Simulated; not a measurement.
# S2EuRb, r2SCAN: a self-consistent calculation at fixed positions

Program: an electronic-structure code (development build), plane waves with its own PAW datasets. The cell is a known structure type with other elements put in, then strained and with its atoms displaced. It was generated, and needn't be a real material.

## Input

Lengths are in Å, energies in eV and positions fractional. Keys for the starting density, mixing and convergence are left out.

```yaml
crystal:
  lattice:
    - [2.112316, 3.683071, 0.018072]
    - [-2.080158, 3.664505, 0.020269]
    - [-0.014821, -2.40787, 7.876639]
  atoms:
    - { symbol: S, position: [0.308445, 0.235881, 0.704174] }
    - { symbol: S, position: [0.803879, 0.749204, 0.293351] }
    - { symbol: Eu, position: [0.483939, 0.478925, 0.471034] }
    - { symbol: Rb, position: [0.007434, 0.057742, 0.998335] }
kpoints:
  mp_grid: { grid: [5, 5, 3], shift: [0.5, 0.5, 0.5] }
magnetization:
  spin_polarized: false
scf:
  occupations: { method: fermi_dirac, width: 0.0162 }
hamiltonian:
  pseudopotentials: { kind: paw }
  xc: r2scan
basis:
  ecutwfc: 500
```

## Result

- Free energy: -13870.1352 eV per cell, -3467.5338 eV per atom (its zero depends on the PAW datasets)
- Energy extrapolated to zero smearing: -13870.1352 eV per cell
- Valence electrons: 38
- k-points at the start of the run: 38
- Spin: not polarised

Electrons near each atom are the smooth valence density's integral over a sphere (radii in Å: S 1.32, Eu 1.40, Rb 1.40). The spheres may overlap, only waves up to 11 Å⁻¹ are summed, and the values aren't ionic charges.

| Atom | Electrons |
|---|---|
| S 1 | 5.26 |
| S 2 | 5.39 |
| Eu 3 | 14.57 |
| Rb 4 | 7.48 |

Long-wave Fourier components of the smooth valence density, as its integral over the cell times exp(-iG·r), in electrons:

| h k l | d, Å | Re | Im |
|---|---|---|---|
| 0 0 1 | 7.889 | -10.2 | -2.62 |
| 0 0 2 | 3.945 | 9.76 | 4.15 |
| 1 1 -1 | 3.624 | -4.59 | -3.27 |
| 1 0 0 | 3.615 | -5.88 | -1.31 |
| 0 1 0 | 3.589 | -5.78 | -3.22 |
| 1 1 0 | 3.519 | 8.57 | 2.61 |
| 1 0 -1 | 3.488 | 9.62 | 1.16 |
| 0 1 -1 | 3.462 | 8.77 | -2.58 |
| 1 0 1 | 3.115 | 19.1 | 0.69 |
| 1 1 -2 | 3.106 | 18.4 | -4.65 |
| 0 1 1 | 3.101 | 18.8 | 1.82 |
| 1 1 1 | 2.917 | -3.31 | -5.83 |
| 1 0 -2 | 2.887 | -2.43 | 1.11 |
| 0 1 -2 | 2.871 | -2.81 | 0.70 |

This state isn't known to be the ground state.
